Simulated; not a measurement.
# CH3, r2SCAN: a self-consistent calculation at fixed positions

Program: an electronic-structure code (development build), plane waves with its own PAW datasets. The system is an isolated atom, molecule or cluster in a periodic box.

## Input

Lengths are in Å, energies in eV and positions fractional. Keys for the starting density, mixing and convergence are left out.

```yaml
crystal:
  lattice:
    - [9.854471, 0.0, 0.0]
    - [0.0, 8.843519, 0.0]
    - [0.0, 0.0, 9.663849]
  atoms:
    - { symbol: C, position: [0.519222794, 0.526829421, 0.516674486], spin: 1.0 }
    - { symbol: H, position: [0.423916692, 0.483639647, 0.496366688] }
    - { symbol: H, position: [0.576083308, 0.448531481, 0.578097305] }
    - { symbol: H, position: [0.572854158, 0.551468519, 0.421902695] }
kpoints:
  mp_grid: { grid: [1, 1, 1], shift: [0.0, 0.0, 0.0] }
magnetization:
  spin_polarized: true
scf:
  occupations: { method: gaussian, width: 0.0558 }
hamiltonian:
  pseudopotentials: { kind: paw }
  xc: r2scan
basis:
  ecutwfc: 500
```

## Result

- Free energy: -298.0747 eV per cell, -74.5187 eV per atom (its zero depends on the PAW datasets)
- Energy extrapolated to zero smearing: -298.0747 eV per cell
- Valence electrons: 7
- k-points at the start of the run: 1
- Spin: collinear
- Total spin moment of the cell: about 1.0 μB

Electrons near each atom are the smooth valence density's integral over a sphere (radii in Å: C 1.06, H 0.66). The spheres may overlap, only waves up to 11 Å⁻¹ are summed, and the values aren't ionic charges. The spin moments are the program's own, from other spheres that don't overlap.

| Atom | Electrons | Spin moment, μB |
|---|---|---|
| C 1 | 4.28 | 0.16 |
| H 2 | 0.95 | 0.00 |
| H 3 | 0.90 | 0.00 |
| H 4 | 0.89 | 0.00 |

Long-wave Fourier components of the smooth valence density, as its integral over the cell times exp(-iG·r), in electrons:

| h k l | d, Å | Re | Im |
|---|---|---|---|
| 1 0 0 | 9.854 | -6.35 | 0.88 |
| 0 0 1 | 9.664 | -6.42 | 0.41 |
| 0 1 0 | 8.844 | -6.43 | 0.59 |
| 1 0 1 | 6.900 | 5.78 | -1.12 |
| 1 0 -1 | 6.900 | 5.91 | -0.37 |
| 1 1 0 | 6.582 | 5.73 | -1.34 |
| 1 -1 0 | 6.582 | 5.95 | -0.22 |
| 0 1 1 | 6.524 | 6.08 | -0.92 |
| 0 1 -1 | 6.524 | 5.74 | -0.18 |
| 1 1 1 | 5.440 | -5.36 | 1.62 |
| 1 1 -1 | 5.440 | -5.19 | 0.74 |
| 1 -1 1 | 5.440 | -5.28 | 0.40 |
| 1 -1 -1 | 5.440 | -5.69 | -0.10 |
| 2 0 0 | 4.927 | 4.73 | -1.44 |

This state isn't known to be the ground state.
